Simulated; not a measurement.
# AgCrSe2, PBE: a self-consistent calculation at fixed positions

Program: an electronic-structure code (development build), plane waves with its own PAW datasets. The cell is strained, with displaced atoms. It was generated, and needn't be a real material.

## Input

Lengths are in Å, energies in eV and positions fractional. Keys for the starting density, mixing and convergence are left out.

```yaml
crystal:
  lattice:
    - [1.775828, 3.089342, -0.001873]
    - [-1.782541, 3.093218, -0.006359]
    - [0.01086, -2.069988, 6.885625]
  atoms:
    - { symbol: Ag, position: [0.113816, 0.286681, 0.460147] }
    - { symbol: Cr, position: [0.002745, 0.017592, 0.987727] }
    - { symbol: Se, position: [0.280441, 0.268264, 0.808184] }
    - { symbol: Se, position: [0.6624, 0.69776, 0.184276] }
kpoints:
  mp_grid: { grid: [6, 6, 3], shift: [0.5, 0.5, 0.0] }
magnetization:
  spin_polarized: false
scf:
  occupations: { method: fermi_dirac }
  lower_state_search: "off"
hamiltonian:
  pseudopotentials: { kind: paw }
  xc: pbe
basis:
  ecutwfc: 420
```

## Result

- Free energy: -21906.2332 eV per cell, -5476.5583 eV per atom (its zero depends on the PAW datasets)
- Energy extrapolated to zero smearing: -21906.1470 eV per cell
- Valence electrons: 65
- k-points at the start of the run: 54
- Spin: not polarised

Electrons near each atom are the smooth valence density's integral over a sphere (radii in Å: Ag 1.40, Cr 1.40, Se 1.40). The spheres may overlap, only waves up to 11 Å⁻¹ are summed, and the values aren't ionic charges.

| Atom | Electrons |
|---|---|
| Ag 1 | 18.08 |
| Cr 2 | 13.77 |
| Se 3 | 15.32 |
| Se 4 | 15.31 |

Long-wave Fourier components of the smooth valence density, as its integral over the cell times exp(-iG·r), in electrons:

| h k l | d, Å | Re | Im |
|---|---|---|---|
| 0 0 1 | 6.883 | 7.05 | -3.04 |
| 0 0 2 | 3.441 | 5.41 | 7.38 |
| 1 1 -1 | 3.058 | 25.5 | 3.87 |
| 0 1 0 | 3.051 | 1.72 | -14.0 |
| 1 0 0 | 3.048 | 11.3 | -9.96 |
| 0 1 -1 | 2.960 | -6.26 | 7.54 |
| 1 1 0 | 2.959 | -18.1 | -13.6 |
| 1 0 -1 | 2.952 | -19.1 | 6.00 |
| 1 1 -2 | 2.655 | 16.0 | 0.78 |
| 1 0 1 | 2.647 | 12.4 | 8.52 |
| 0 1 1 | 2.645 | 24.5 | 13.2 |
| 0 1 -2 | 2.477 | -9.35 | -10.8 |
| 1 1 1 | 2.472 | 0.02 | 2.99 |
| 1 0 -2 | 2.469 | 4.29 | -12.4 |

This state isn't known to be the ground state.
